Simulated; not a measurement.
# Hf2Pt2Si4, a composed functional: a self-consistent calculation at fixed positions

Program: an electronic-structure code (development build), plane waves with its own PAW datasets. The cell is a known structure type with other elements put in, then strained and with its atoms displaced. It was generated, and needn't be a real material.

## Input

Lengths are in Å, energies in eV and positions fractional. Keys for the starting density, mixing and convergence are left out.

```yaml
crystal:
  lattice:
    - [4.221469, 0.007302, 0.057126]
    - [2.0965, -8.160718, -0.006182]
    - [-0.05646, -0.017616, -4.025749]
  atoms:
    - { symbol: Hf, position: [0.087786, 0.793822, 0.753425] }
    - { symbol: Hf, position: [0.894273, 0.223179, 0.250658] }
    - { symbol: Pt, position: [0.328206, 0.368613, 0.769467] }
    - { symbol: Pt, position: [0.679217, 0.631316, 0.262991] }
    - { symbol: Si, position: [0.708623, 0.493026, 0.771506] }
    - { symbol: Si, position: [0.235682, 0.506947, 0.221663] }
    - { symbol: Si, position: [0.467475, 0.087726, 0.754191] }
    - { symbol: Si, position: [0.539955, 0.908785, 0.251527] }
kpoints:
  mp_grid: { grid: [5, 3, 5], shift: [0.5, 0.5, 0.0] }
magnetization:
  spin_polarized: false
scf:
  occupations: { method: fermi_dirac }
  lower_state_search: "off"
hamiltonian:
  pseudopotentials: { kind: paw }
  xc: { exchange: rpw86, correlation: none }
basis:
  ecutwfc: 420
```

## Result

- Free energy: -58820.6430 eV per cell, -7352.5804 eV per atom (its zero depends on the PAW datasets)
- Energy extrapolated to zero smearing: -58820.6012 eV per cell
- Valence electrons: 104
- k-points at the start of the run: 38
- Spin: not polarised

Electrons near each atom are the smooth valence density's integral over a sphere (radii in Å: Hf 1.40, Pt 1.40, Si 1.40). The spheres may overlap, only waves up to 11 Å⁻¹ are summed, and the values aren't ionic charges.

| Atom | Electrons |
|---|---|
| Hf 1 | 23.76 |
| Hf 2 | 23.78 |
| Pt 3 | 17.75 |
| Pt 4 | 17.64 |
| Si 5 | 4.49 |
| Si 6 | 4.38 |
| Si 7 | 3.61 |
| Si 8 | 3.65 |

Long-wave Fourier components of the smooth valence density, as its integral over the cell times exp(-iG·r), in electrons:

| h k l | d, Å | Re | Im |
|---|---|---|---|
| 0 1 0 | 8.164 | -13.0 | -0.52 |
| 1 0 0 | 4.089 | 16.9 | 2.22 |
| 1 1 0 | 4.083 | 17.3 | 0.46 |
| 0 2 0 | 4.082 | -32.9 | 3.99 |
| 0 0 1 | 4.024 | 1.59 | -0.05 |
| 0 1 1 | 3.622 | -18.0 | 0.61 |
| 0 1 -1 | 3.598 | 16.4 | -3.50 |
| 1 -1 0 | 3.340 | 7.10 | -1.98 |
| 1 2 0 | 3.330 | 1.33 | 0.32 |
| 1 0 -1 | 2.911 | -36.5 | -2.49 |
| 1 1 -1 | 2.902 | 41.3 | 1.59 |
| 0 2 1 | 2.878 | -33.4 | 3.92 |
| 0 2 -1 | 2.854 | 33.2 | 0.69 |
| 1 1 1 | 2.832 | -40.2 | 3.09 |

This state isn't known to be the ground state.
